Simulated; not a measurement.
# S3Cu2Sc2, PBE: a self-consistent calculation at fixed positions

Program: an electronic-structure code (development build), plane waves with its own PAW datasets. The cell is a crystal's, with a point defect. It was generated, and needn't be a real material.

## Input

Lengths are in Å, energies in eV and positions fractional. Keys for the starting density, mixing and convergence are left out.

```yaml
crystal:
  lattice:
    - [5.624565, 3.241976, 0.057309]
    - [-1.90571, 3.295417, -0.076813]
    - [0.109538, -0.081635, 6.391489]
  atoms:
    - { symbol: S, position: [0.164162, 0.505184, 0.773151] }
    - { symbol: S, position: [0.335379, 0.005602, 0.249551] }
    - { symbol: S, position: [0.838701, 0.50266, 0.266296] }
    - { symbol: Cu, position: [0.166215, 0.498785, 0.40784] }
    - { symbol: Cu, position: [0.67538, 0.01918, 0.417682] }
    - { symbol: Sc, position: [0.005636, 0.001055, 0.983216] }
    - { symbol: Sc, position: [0.500475, 0.494503, 0.994051] }
kpoints:
  mp_grid: { grid: [3, 5, 3], shift: [0.0, 0.0, 0.0] }
magnetization:
  spin_polarized: false
scf:
  occupations: { method: fermi_dirac }
  lower_state_search: "off"
hamiltonian:
  pseudopotentials: { kind: paw }
  xc: pbe
basis:
  ecutwfc: 420
```

## Result

- Free energy: -20233.6562 eV per cell, -2890.5223 eV per atom (its zero depends on the PAW datasets)
- Energy extrapolated to zero smearing: -20233.6024 eV per cell
- Valence electrons: 78
- k-points at the start of the run: 23
- Spin: not polarised

Electrons near each atom are the smooth valence density's integral over a sphere (radii in Å: S 1.32, Cu 1.40, Sc 1.40). The spheres may overlap, only waves up to 11 Å⁻¹ are summed, and the values aren't ionic charges.

| Atom | Electrons |
|---|---|
| S 1 | 5.42 |
| S 2 | 5.41 |
| S 3 | 5.42 |
| Cu 4 | 18.56 |
| Cu 5 | 18.33 |
| Sc 6 | 9.41 |
| Sc 7 | 9.31 |

Long-wave Fourier components of the smooth valence density, as its integral over the cell times exp(-iG·r), in electrons:

| h k l | d, Å | Re | Im |
|---|---|---|---|
| 1 0 0 | 6.491 | 3.59 | -4.18 |
| 0 0 1 | 6.387 | -11.4 | -22.1 |
| 1 0 1 | 4.593 | 2.63 | -0.25 |
| 1 0 -1 | 4.514 | -3.42 | -3.83 |
| 0 1 0 | 3.804 | -3.65 | -2.28 |
| 0 1 -1 | 3.327 | 0.61 | 3.15 |
| 1 -1 0 | 3.284 | -7.26 | 22.6 |
| 1 1 0 | 3.281 | -4.30 | 24.7 |
| 2 0 0 | 3.246 | -7.33 | -23.1 |
| 0 1 1 | 3.213 | -1.63 | -0.19 |
| 0 0 2 | 3.193 | 18.1 | 29.8 |
| 1 -1 1 | 2.973 | 31.5 | -10.9 |
| 1 1 -1 | 2.949 | 15.6 | -30.5 |
| 2 0 1 | 2.914 | 19.5 | 29.5 |

This state isn't known to be the ground state.
